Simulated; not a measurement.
# Tb2Ge2, r2SCAN: a self-consistent calculation at fixed positions

Program: an electronic-structure code (development build), plane waves with its own PAW datasets. The cell is strained, with displaced atoms. It was generated, and needn't be a real material.

## Input

Lengths are in Å, energies in eV and positions fractional. Keys for the starting density, mixing and convergence are left out.

```yaml
crystal:
  lattice:
    - [4.569888, -0.015946, 0.029421]
    - [2.304823, -5.227471, -0.092315]
    - [-0.026942, -0.078616, -3.986939]
  atoms:
    - { symbol: Tb, position: [0.092949, 0.729235, 0.762178] }
    - { symbol: Tb, position: [0.877573, 0.252753, 0.304539] }
    - { symbol: Ge, position: [0.399394, 0.142462, 0.750024] }
    - { symbol: Ge, position: [0.546156, 0.886492, 0.243063] }
kpoints:
  mp_grid: { grid: [4, 4, 5], shift: [0.5, 0.0, 0.5] }
magnetization:
  spin_polarized: false
scf:
  occupations: { method: fermi_dirac, width: 0.0245 }
  lower_state_search: standard
hamiltonian:
  pseudopotentials: { kind: paw }
  xc: r2scan
basis:
  ecutwfc: 500
```

## Result

- Free energy: -28511.0112 eV per cell, -7127.7528 eV per atom (its zero depends on the PAW datasets)
- Energy extrapolated to zero smearing: -28511.0012 eV per cell
- Valence electrons: 66
- k-points at the start of the run: 40
- Spin: not polarised

Electrons near each atom are the smooth valence density's integral over a sphere (radii in Å: Tb 1.40, Ge 1.40). The spheres may overlap, only waves up to 11 Å⁻¹ are summed, and the values aren't ionic charges.

| Atom | Electrons |
|---|---|
| Tb 1 | 16.82 |
| Tb 2 | 16.84 |
| Ge 3 | 13.26 |
| Ge 4 | 13.22 |

Long-wave Fourier components of the smooth valence density, as its integral over the cell times exp(-iG·r), in electrons:

| h k l | d, Å | Re | Im |
|---|---|---|---|
| 0 1 0 | 5.216 | 14.6 | -1.68 |
| 1 1 0 | 4.197 | -5.36 | 0.68 |
| 1 0 0 | 4.174 | 2.10 | -1.41 |
| 0 0 1 | 3.984 | -3.14 | 0.77 |
| 0 1 1 | 3.230 | -8.67 | 2.61 |
| 0 1 -1 | 3.107 | 8.82 | 7.87 |
| 1 0 -1 | 2.924 | -24.5 | -6.19 |
| 1 1 1 | 2.895 | -26.8 | 0.51 |
| 1 1 -1 | 2.884 | 21.6 | 6.17 |
| 1 0 1 | 2.842 | 19.3 | 0.22 |
| 1 2 0 | 2.778 | -25.9 | -3.75 |
| 1 -1 0 | 2.757 | -19.9 | -1.95 |
| 0 2 0 | 2.608 | -21.1 | -2.16 |
| 1 -1 -1 | 2.311 | -26.4 | -6.55 |

This state isn't known to be the ground state.
